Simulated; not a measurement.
# CoSe4SnCu2, PBEsol with spin-orbit coupling: a self-consistent calculation at fixed positions

Program: an electronic-structure code (development build), plane waves with its own PAW datasets. The cell is strained, with displaced atoms. It was generated, and needn't be a real material.

## Input

Lengths are in Å, energies in eV and positions fractional. Keys for the starting density, mixing and convergence are left out.

```yaml
crystal:
  lattice:
    - [0.006347, 5.520266, -0.108071]
    - [5.911325, 0.006347, -0.112824]
    - [3.071455, 2.871181, -5.632978]
  atoms:
    - { symbol: Co, position: [0.014625, 0.003536, 0.995531] }
    - { symbol: Se, position: [0.372934, 0.363624, 0.742588] }
    - { symbol: Se, position: [0.655059, 0.11821, 0.26266] }
    - { symbol: Se, position: [0.89491, 0.911304, 0.720106] }
    - { symbol: Se, position: [0.088263, 0.633462, 0.263081] }
    - { symbol: Sn, position: [0.504549, 0.503655, 0.980323] }
    - { symbol: Cu, position: [0.729672, 0.241618, 0.501491] }
    - { symbol: Cu, position: [0.233114, 0.740537, 0.504826] }
kpoints:
  mp_grid: { grid: [4, 4, 3], shift: [0.5, 0.5, 0.0] }
magnetization:
  noncollinear: true
  spin_orbit: true
scf:
  occupations: { method: fermi_dirac, width: 0.0509 }
hamiltonian:
  pseudopotentials: { kind: paw_fr }
  xc: pbesol
basis:
  ecutwfc: 420
```

## Result

- Free energy: -45921.5161 eV per cell, -5740.1895 eV per atom (its zero depends on the PAW datasets)
- Energy extrapolated to zero smearing: -45921.4815 eV per cell
- Valence electrons: 133
- k-points at the start of the run: 24
- Spin: spinor wavefunctions, with every site's spin moment under 0.01 μB

Electrons near each atom are the smooth valence density's integral over a sphere (radii in Å: Co 1.39, Se 1.40, Sn 1.40, Cu 1.40). The spheres may overlap, only waves up to 11 Å⁻¹ are summed, and the values aren't ionic charges.

| Atom | Electrons |
|---|---|
| Co 1 | 16.60 |
| Se 2 | 15.20 |
| Se 3 | 15.11 |
| Se 4 | 15.12 |
| Se 5 | 15.08 |
| Sn 6 | 12.29 |
| Cu 7 | 18.80 |
| Cu 8 | 18.50 |

Long-wave Fourier components of the smooth valence density, as its integral over the cell times exp(-iG·r), in electrons:

| h k l | d, Å | Re | Im |
|---|---|---|---|
| 0 0 1 | 5.516 | -13.5 | 2.33 |
| 0 1 1 | 5.296 | 6.12 | -0.49 |
| 0 1 0 | 5.125 | 7.50 | -2.27 |
| 1 0 1 | 5.013 | 8.47 | -6.20 |
| 1 0 0 | 4.859 | 8.79 | 1.57 |
| 1 1 1 | 4.034 | -8.12 | -6.68 |
| 1 -1 0 | 4.030 | -7.51 | -3.10 |
| 1 1 2 | 3.346 | 51.0 | -40.7 |
| 1 -1 1 | 3.257 | 49.8 | 46.1 |
| 1 -1 -1 | 3.252 | 51.8 | -44.6 |
| 0 1 2 | 3.179 | 4.14 | -1.99 |
| 1 1 0 | 3.174 | 53.2 | 47.1 |
| 1 0 2 | 3.117 | 1.39 | -6.05 |
| 0 1 -1 | 3.068 | 0.22 | -1.44 |

A later search on this cell and these settings reached a state 47 meV per atom lower, so the state above isn't the ground state.
